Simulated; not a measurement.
# O10Sr2CsTa3, a composed functional: a self-consistent calculation at fixed positions

Program: an electronic-structure code (development build), plane waves with its own PAW datasets. The cell is strained, with displaced atoms. It was generated, and needn't be a real material.

## Input

Lengths are in Å, energies in eV and positions fractional. Keys for the starting density, mixing and convergence are left out.

```yaml
crystal:
  lattice:
    - [3.87154811, 0.02758873, 0.04533471]
    - [0.02758873, 3.93823635, 0.01509697]
    - [0.18064005, 0.06015518, 15.40267121]
  atoms:
    - { symbol: O, position: [0.99276443, 0.47923539, 0.25876375] }
    - { symbol: O, position: [0.50937897, 0.01141596, 0.25458175] }
    - { symbol: O, position: [0.04058692, 0.50804554, 0.74581906] }
    - { symbol: O, position: [0.48580664, 0.99962593, 0.74455498] }
    - { symbol: Sr, position: [0.50158854, 0.47300215, 0.15131784] }
    - { symbol: Sr, position: [0.4823537, 0.51069405, 0.85577709] }
    - { symbol: O, position: [0.00588552, 0.99859733, 0.39844896] }
    - { symbol: O, position: [0.98513113, 0.00720397, 0.59812212] }
    - { symbol: Cs, position: [0.50854493, 0.48547237, 0.50392279] }
    - { symbol: Ta, position: [0.00093949, 0.99920616, 0.28252633] }
    - { symbol: Ta, position: [0.96671974, 0.01753266, 0.72092228] }
    - { symbol: O, position: [0.99746338, 0.00790759, 0.13049179] }
    - { symbol: O, position: [0.00317838, 0.02786728, 0.86859697] }
    - { symbol: O, position: [0.99219606, 0.51556627, 0.00313144] }
    - { symbol: O, position: [0.51882578, 0.01155221, 0.99729045] }
    - { symbol: Ta, position: [0.9836811, 0.00880146, 0.0024636] }
kpoints:
  mp_grid: { grid: [5, 5, 2], shift: [0.0, 0.0, 0.5] }
magnetization:
  spin_polarized: false
scf:
  occupations: { method: gaussian, width: 0.2414 }
  lower_state_search: "off"
hamiltonian:
  pseudopotentials: { kind: paw }
  xc: { exchange: rpw86, correlation: none }
basis:
  ecutwfc: 420
```

## Result

- Free energy: -48036.5654 eV per cell, -3002.2853 eV per atom (its zero depends on the PAW datasets)
- Energy extrapolated to zero smearing: -48036.5654 eV per cell
- Valence electrons: 128
- k-points at the start of the run: 25
- Spin: not polarised

Electrons near each atom are the smooth valence density's integral over a sphere (radii in Å: O 0.95, Sr 1.40, Cs 1.40, Ta 1.40). The spheres may overlap, only waves up to 11 Å⁻¹ are summed, and the values aren't ionic charges.

| Atom | Electrons |
|---|---|
| O 1 | 5.85 |
| O 2 | 5.87 |
| O 3 | 5.82 |
| O 4 | 5.87 |
| Sr 5 | 8.12 |
| Sr 6 | 8.10 |
| O 7 | 5.72 |
| O 8 | 5.65 |
| Cs 9 | 6.66 |
| Ta 10 | 12.06 |
| Ta 11 | 11.79 |
| O 12 | 5.78 |
| O 13 | 5.75 |
| O 14 | 5.85 |
| O 15 | 5.91 |
| Ta 16 | 12.11 |

Long-wave Fourier components of the smooth valence density, as the integral over the cell of the density times exp(-iG·r), in electrons:

| h k l | d, Å | Re | Im |
|---|---|---|---|
| 0 0 1 | 15.399 | 20.1 | -0.26 |
| 0 0 2 | 7.700 | -15.8 | 0.26 |
| 0 0 3 | 5.133 | 8.90 | 0.54 |
| 0 1 0 | 3.938 | 28.8 | -4.36 |
| 1 0 0 | 3.870 | 28.3 | 2.03 |
| 0 0 4 | 3.850 | 26.0 | -1.56 |
| 0 1 1 | 3.822 | 0.12 | -0.81 |
| 0 1 -1 | 3.808 | 1.90 | -0.58 |
| 1 0 1 | 3.775 | 1.80 | 0.00 |
| 1 0 -1 | 3.733 | -0.06 | 1.17 |
| 0 1 2 | 3.517 | -5.90 | 1.18 |
| 0 1 -2 | 3.495 | -3.74 | 0.99 |
| 1 0 2 | 3.491 | -2.60 | 2.07 |
| 1 0 -2 | 3.426 | -6.19 | 1.52 |

This state isn't known to be the ground state.
